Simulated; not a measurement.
# Mo2K2Rb4F12, a composed functional: a self-consistent calculation at fixed positions

Program: an electronic-structure code (development build), plane waves with its own PAW datasets. The cell is disordered. It was generated, and needn't be a real material.

## Input

Lengths are in Å, energies in eV and positions fractional. Keys for the starting density, mixing and convergence are left out.

```yaml
crystal:
  lattice:
    - [6.34727, 0.278626, -0.361922]
    - [-0.800986, 8.701268, 1.639659]
    - [-0.030603, 1.389409, 7.432433]
  atoms:
    - { symbol: Mo, position: [0.239621, 0.332473, 0.938074] }
    - { symbol: Mo, position: [0.938473, 0.469502, 0.114555] }
    - { symbol: K, position: [0.967045, 0.859468, 0.020801] }
    - { symbol: K, position: [0.66876, 0.141552, 0.098767] }
    - { symbol: Rb, position: [0.974933, 0.595334, 0.519433] }
    - { symbol: Rb, position: [0.154324, 0.133722, 0.419272] }
    - { symbol: Rb, position: [0.646526, 0.904089, 0.594258] }
    - { symbol: Rb, position: [0.451834, 0.667765, 0.083371] }
    - { symbol: F, position: [0.371371, 0.644445, 0.653134] }
    - { symbol: F, position: [0.367265, 0.941047, 0.283712] }
    - { symbol: F, position: [0.23887, 0.44814, 0.369308] }
    - { symbol: F, position: [0.878989, 0.141656, 0.683521] }
    - { symbol: F, position: [0.724183, 0.603827, 0.838493] }
    - { symbol: F, position: [0.128362, 0.132526, 0.787176] }
    - { symbol: F, position: [0.278183, 0.968626, 0.790437] }
    - { symbol: F, position: [0.756371, 0.288434, 0.731518] }
    - { symbol: F, position: [0.516014, 0.051922, 0.824227] }
    - { symbol: F, position: [0.794853, 0.418468, 0.85172] }
    - { symbol: F, position: [0.592746, 0.438671, 0.978463] }
    - { symbol: F, position: [0.227698, 0.814462, 0.618322] }
kpoints:
  mp_grid: { grid: [3, 2, 3], shift: [0.0, 0.0, 0.5] }
magnetization:
  spin_polarized: false
scf:
  occupations: { method: fermi_dirac }
  lower_state_search: "off"
hamiltonian:
  pseudopotentials: { kind: paw }
  xc: { exchange: { rpbe: 0.42, b88: 0.58 }, correlation: pbe }
basis:
  ecutwfc: 420
```

## Result

- Free energy: -35827.7457 eV per cell, -1791.3873 eV per atom (its zero depends on the PAW datasets)
- Energy extrapolated to zero smearing: -35827.4760 eV per cell
- Valence electrons: 166
- k-points at the start of the run: 10
- Spin: not polarised

Electrons near each atom are the smooth valence density's integral over a sphere (radii in Å: Mo 1.40, K 1.40, Rb 1.40, F 0.96). The spheres may overlap, only waves up to 11 Å⁻¹ are summed, and the values aren't ionic charges.

| Atom | Electrons |
|---|---|
| Mo 1 | 12.05 |
| Mo 2 | 12.22 |
| K 3 | 7.85 |
| K 4 | 7.91 |
| Rb 5 | 7.49 |
| Rb 6 | 7.52 |
| Rb 7 | 7.51 |
| Rb 8 | 7.49 |
| F 9 | 6.59 |
| F 10 | 6.66 |
| F 11 | 6.64 |
| F 12 | 6.64 |
| F 13 | 6.74 |
| F 14 | 6.63 |
| F 15 | 6.62 |
| F 16 | 6.58 |
| F 17 | 6.62 |
| F 18 | 6.72 |
| F 19 | 6.75 |
| F 20 | 6.60 |

Long-wave Fourier components of the smooth valence density, as its integral over the cell times exp(-iG·r), in electrons:

| h k l | d, Å | Re | Im |
|---|---|---|---|
| 0 1 0 | 8.282 | -6.11 | -11.3 |
| 0 0 1 | 7.046 | 22.9 | 31.4 |
| 0 1 1 | 6.682 | -11.4 | -5.70 |
| 1 0 0 | 6.350 | 4.66 | -6.92 |
| 1 -1 0 | 5.144 | -16.7 | -1.48 |
| 1 1 0 | 4.941 | -3.02 | -23.0 |
| 1 0 -1 | 4.797 | 3.20 | 18.0 |
| 1 -1 -1 | 4.761 | 2.19 | -15.4 |
| 1 0 1 | 4.640 | -14.3 | 13.1 |
| 0 1 -1 | 4.610 | -20.6 | -23.2 |
| 1 1 1 | 4.460 | 13.1 | 12.0 |
| 0 2 1 | 4.311 | 13.3 | 5.11 |
| 0 2 0 | 4.141 | 18.6 | 0.93 |
| 0 1 2 | 3.766 | 0.52 | 5.59 |

This state isn't known to be the ground state.
